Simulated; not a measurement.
# MnSe, PBE: a self-consistent calculation at fixed positions

Program: an electronic-structure code (development build), plane waves with its own PAW datasets. The cell is a known structure type with other elements put in, at an estimated volume. It was generated, and needn't be a real material.

## Input

Lengths are in Å, energies in eV and positions fractional. Keys for the starting density, mixing and convergence are left out.

```yaml
crystal:
  lattice:
    - [0.0, 2.83446, 2.83446]
    - [2.83446, 0.0, 2.83446]
    - [2.83446, 2.83446, 0.0]
  atoms:
    - { symbol: Mn, position: [0.0, 0.0, 0.0] }
    - { symbol: Se, position: [0.25, 0.25, 0.25] }
kpoints:
  mp_grid: { grid: [6, 6, 6], shift: [0.0, 0.0, 0.0] }
magnetization:
  spin_polarized: false
scf:
  occupations: { method: fermi_dirac }
  lower_state_search: "off"
hamiltonian:
  pseudopotentials: { kind: paw }
  xc: pbe
basis:
  ecutwfc: 420
```

## Result

- Free energy: -9367.2524 eV per cell, -4683.6262 eV per atom (its zero depends on the PAW datasets)
- Energy extrapolated to zero smearing: -9367.1897 eV per cell
- Valence electrons: 31
- k-points at the start of the run: 16
- Spin: not polarised

Electrons near each atom are the smooth valence density's integral over a sphere (radii in Å: Mn 1.40, Se 1.40). The spheres may overlap, only waves up to 11 Å⁻¹ are summed, and the values aren't ionic charges.

| Atom | Electrons |
|---|---|
| Mn 1 | 14.36 |
| Se 2 | 15.07 |

Long-wave Fourier components of the smooth valence density, as its integral over the cell times exp(-iG·r), in electrons:

| h k l | d, Å | Re | Im |
|---|---|---|---|
| 0 0 1 | 3.273 | 10.9 | -11.5 |
| 0 1 0 | 3.273 | 10.9 | -11.5 |
| 1 0 0 | 3.273 | 10.9 | -11.5 |
| 1 1 1 | 3.273 | 10.9 | 11.5 |
| 0 1 1 | 2.834 | -0.41 | 0.00 |
| 1 0 1 | 2.834 | -0.41 | 0.00 |
| 1 1 0 | 2.834 | -0.41 | 0.00 |
| 0 1 -1 | 2.004 | 15.3 | 0.00 |
| 1 0 -1 | 2.004 | 15.3 | 0.00 |
| 1 1 2 | 2.004 | 15.3 | 0.00 |
| 1 2 1 | 2.004 | 15.3 | 0.00 |
| 1 -1 0 | 2.004 | 15.3 | 0.00 |
| 2 1 1 | 2.004 | 15.3 | 0.00 |
| 0 1 2 | 1.709 | 6.29 | 6.51 |

This state isn't known to be the ground state.
